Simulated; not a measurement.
# Ta2O9SrBa3, PBE: a self-consistent calculation at fixed positions

Program: an electronic-structure code (development build), plane waves with its own PAW datasets. The cell is strained, with displaced atoms. It was generated, and needn't be a real material.

## Input

Lengths are in Å, energies in eV and positions fractional. Keys for the starting density, mixing and convergence are left out.

```yaml
crystal:
  lattice:
    - [2.994456, 5.189126, 0.063258]
    - [-3.048491, 5.220323, -0.072407]
    - [0.170323, -0.006632, 7.73043]
  atoms:
    - { symbol: Ta, position: [0.338497, 0.331764, 0.158475] }
    - { symbol: Ta, position: [0.643664, 0.66684, 0.849292] }
    - { symbol: O, position: [0.160053, 0.67557, 0.329728] }
    - { symbol: O, position: [0.177326, 0.158988, 0.327871] }
    - { symbol: O, position: [0.654529, 0.166109, 0.318565] }
    - { symbol: O, position: [0.846655, 0.317466, 0.667322] }
    - { symbol: O, position: [0.334656, 0.821023, 0.658016] }
    - { symbol: O, position: [0.841149, 0.850226, 0.65118] }
    - { symbol: Sr, position: [0.015159, 0.004532, 0.472773] }
    - { symbol: Ba, position: [0.034752, 0.001743, 0.989207] }
    - { symbol: O, position: [0.514852, 0.51553, 0.004163] }
    - { symbol: O, position: [0.00342, 0.490215, 0.991496] }
    - { symbol: O, position: [0.505816, 0.025152, 0.003726] }
    - { symbol: Ba, position: [0.337969, 0.339453, 0.670209] }
    - { symbol: Ba, position: [0.655706, 0.686075, 0.334524] }
kpoints:
  mp_grid: { grid: [4, 4, 3], shift: [0.0, 0.5, 0.0] }
magnetization:
  spin_polarized: false
scf:
  occupations: { method: cold, width: 0.0243 }
  lower_state_search: "off"
hamiltonian:
  pseudopotentials: { kind: paw }
  xc: pbe
basis:
  ecutwfc: 420
```

## Result

- Free energy: -46378.3101 eV per cell, -3091.8873 eV per atom (its zero depends on the PAW datasets)
- Energy extrapolated to zero smearing: -46378.3101 eV per cell
- Valence electrons: 120
- k-points at the start of the run: 24
- Spin: not polarised

Electrons near each atom are the smooth valence density's integral over a sphere (radii in Å: Ta 1.40, O 0.95, Sr 1.40, Ba 1.40). The spheres may overlap, only waves up to 11 Å⁻¹ are summed, and the values aren't ionic charges.

| Atom | Electrons |
|---|---|
| Ta 1 | 11.15 |
| Ta 2 | 11.10 |
| O 3 | 5.66 |
| O 4 | 5.68 |
| O 5 | 5.62 |
| O 6 | 5.57 |
| O 7 | 5.58 |
| O 8 | 5.54 |
| Sr 9 | 8.99 |
| Ba 10 | 7.34 |
| O 11 | 5.74 |
| O 12 | 5.62 |
| O 13 | 5.70 |
| Ba 14 | 7.32 |
| Ba 15 | 7.33 |

Long-wave Fourier components of the smooth valence density, as its integral over the cell times exp(-iG·r), in electrons:

| h k l | d, Å | Re | Im |
|---|---|---|---|
| 0 0 1 | 7.725 | 4.01 | -1.89 |
| 0 1 0 | 5.247 | -0.50 | -0.55 |
| 1 1 0 | 5.205 | -0.20 | -1.82 |
| 1 0 0 | 5.200 | -4.11 | -2.89 |
| 0 1 -1 | 4.422 | -0.66 | 0.41 |
| 1 0 1 | 4.391 | -23.6 | 0.44 |
| 1 1 -1 | 4.319 | -23.2 | -3.18 |
| 1 1 1 | 4.314 | 1.85 | -0.02 |
| 0 1 1 | 4.263 | -23.2 | -3.56 |
| 1 0 -1 | 4.240 | -0.38 | -0.16 |
| 0 0 2 | 3.862 | -0.67 | 1.62 |
| 0 1 -2 | 3.171 | 15.5 | 0.40 |
| 1 0 2 | 3.158 | -1.34 | 2.03 |
| 1 1 -2 | 3.104 | -6.30 | -3.39 |

This state isn't known to be the ground state.
